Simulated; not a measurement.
# HgAg2I4, r2SCAN: a self-consistent calculation at fixed positions

Program: an electronic-structure code (development build), plane waves with its own PAW datasets. The cell matches entry 1010459 of the Crystallography Open Database, at 1.047 times its volume per atom.

## Input

Lengths are in Å, energies in eV and positions fractional. Keys for the starting density, mixing and convergence are left out.

```yaml
crystal:
  lattice:
    - [6.438529, 0.0, 0.0]
    - [0.0, 6.438529, 0.0]
    - [0.0, 0.0, 6.438529]
  atoms:
    - { symbol: Hg, position: [0.0, 0.0, 0.0] }
    - { symbol: Ag, position: [0.0, 0.5, 0.5] }
    - { symbol: Ag, position: [0.5, 0.0, 0.5] }
    - { symbol: I, position: [0.27, 0.27, 0.225] }
    - { symbol: I, position: [0.27, 0.73, 0.775] }
    - { symbol: I, position: [0.73, 0.73, 0.225] }
    - { symbol: I, position: [0.73, 0.27, 0.775] }
kpoints:
  mp_grid: { grid: [3, 3, 3], shift: [0.5, 0.5, 0.5] }
magnetization:
  spin_polarized: false
scf:
  occupations: { method: fermi_dirac, width: 0.0122 }
  lower_state_search: "off"
hamiltonian:
  pseudopotentials: { kind: paw }
  xc: r2scan
basis:
  ecutwfc: 500
```

## Result

- Free energy: -59150.0914 eV per cell, -8450.0131 eV per atom (its zero depends on the PAW datasets)
- Energy extrapolated to zero smearing: -59150.0914 eV per cell
- Valence electrons: 126
- k-points at the start of the run: 6
- Spin: not polarised

Electrons near each atom are the smooth valence density's integral over a sphere (radii in Å: Hg 1.40, Ag 1.40, I 1.40). The spheres may overlap, only waves up to 11 Å⁻¹ are summed, and the values aren't ionic charges.

| Atom | Electrons |
|---|---|
| Hg 1 | 18.50 |
| Ag 2 | 17.93 |
| Ag 3 | 17.93 |
| I 4 | 15.08 |
| I 5 | 15.08 |
| I 6 | 15.08 |
| I 7 | 15.08 |

Long-wave Fourier components of the smooth valence density, as the integral over the cell of the density times exp(-iG·r), in electrons:

| h k l | d, Å | Re | Im |
|---|---|---|---|
| 0 0 1 | 6.439 | -7.25 | 0.00 |
| 0 1 0 | 6.439 | 10.3 | 0.00 |
| 1 0 0 | 6.439 | 10.3 | 0.00 |
| 0 1 1 | 4.553 | 14.8 | 0.00 |
| 0 1 -1 | 4.553 | 14.8 | 0.00 |
| 1 0 1 | 4.553 | 14.8 | 0.00 |
| 1 0 -1 | 4.553 | 14.8 | 0.00 |
| 1 1 0 | 4.553 | -14.6 | 0.00 |
| 1 -1 0 | 4.553 | -14.6 | 0.00 |
| 1 1 1 | 3.717 | 43.4 | 46.1 |
| 1 1 -1 | 3.717 | 43.4 | -46.1 |
| 1 -1 1 | 3.717 | 43.4 | -46.1 |
| 1 -1 -1 | 3.717 | 43.4 | 46.1 |
| 0 0 2 | 3.219 | -0.91 | 0.00 |

This state isn't known to be the ground state.
